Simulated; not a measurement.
# KYb2F7, r2SCAN: a self-consistent calculation at fixed positions

Program: an electronic-structure code (development build), plane waves with its own PAW datasets. The cell matches entry 1008916 of the Crystallography Open Database, at 1.010 times its volume per atom.

## Input

Lengths are in Å, energies in eV and positions fractional. Keys for the starting density, mixing and convergence are left out.

```yaml
crystal:
  lattice:
    - [6.550641, 0.0, 0.0]
    - [0.0, 4.231626, 0.0]
    - [-2.824623, 0.0, 5.80676]
  atoms:
    - { symbol: K, position: [0.5, 0.5, 0.0] }
    - { symbol: Yb, position: [0.1922, 0.0, 0.3088] }
    - { symbol: Yb, position: [0.8078, 0.0, 0.6912] }
    - { symbol: F, position: [0.543, 0.0, 0.329] }
    - { symbol: F, position: [0.457, 0.0, 0.671] }
    - { symbol: F, position: [0.1674, 0.0, 0.9546] }
    - { symbol: F, position: [0.8326, 0.0, 0.0454] }
    - { symbol: F, position: [0.2112, 0.5, 0.2932] }
    - { symbol: F, position: [0.7888, 0.5, 0.7068] }
    - { symbol: F, position: [0.0, 0.8928, 0.5] }
kpoints:
  mp_grid: { grid: [3, 4, 3], shift: [0.5, 0.0, 0.5] }
magnetization:
  spin_polarized: false
scf:
  occupations: { method: fermi_dirac }
  lower_state_search: standard
hamiltonian:
  pseudopotentials: { kind: paw }
  xc: r2scan
basis:
  ecutwfc: 500
```

## Result

- Free energy: -34839.9616 eV per cell, -3483.9962 eV per atom (its zero depends on the PAW datasets)
- Energy extrapolated to zero smearing: -34839.6949 eV per cell
- Valence electrons: 106
- k-points at the start of the run: 15
- Spin: not polarised

Electrons near each atom are the smooth valence density's integral over a sphere (radii in Å: K 1.40, Yb 1.40, F 0.96). The spheres may overlap, only waves up to 11 Å⁻¹ are summed, and the values aren't ionic charges.

| Atom | Electrons |
|---|---|
| K 1 | 7.78 |
| Yb 2 | 22.10 |
| Yb 3 | 22.10 |
| F 4 | 6.76 |
| F 5 | 6.76 |
| F 6 | 6.76 |
| F 7 | 6.76 |
| F 8 | 6.78 |
| F 9 | 6.78 |
| F 10 | 6.77 |

Long-wave Fourier components of the smooth valence density, as the integral over the cell of the density times exp(-iG·r), in electrons:

| h k l | d, Å | Re | Im |
|---|---|---|---|
| 1 0 0 | 5.891 | 11.1 | 0.00 |
| 0 0 1 | 5.807 | -11.5 | 0.00 |
| 1 0 -1 | 5.513 | 34.4 | 0.00 |
| 0 1 0 | 4.232 | 49.4 | 3.99 |
| 1 0 1 | 3.449 | -41.6 | 0.00 |
| 1 1 0 | 3.437 | 14.3 | 3.73 |
| 1 -1 0 | 3.437 | 14.3 | -3.73 |
| 0 1 1 | 3.420 | -14.0 | -3.72 |
| 0 1 -1 | 3.420 | -14.0 | -3.72 |
| 1 1 -1 | 3.357 | 21.8 | -3.71 |
| 1 -1 -1 | 3.357 | 21.8 | 3.71 |
| 2 0 -1 | 3.265 | 30.0 | 0.00 |
| 1 0 -2 | 3.223 | -29.9 | 0.00 |
| 2 0 0 | 2.945 | -19.4 | 0.00 |

This state isn't known to be the ground state.
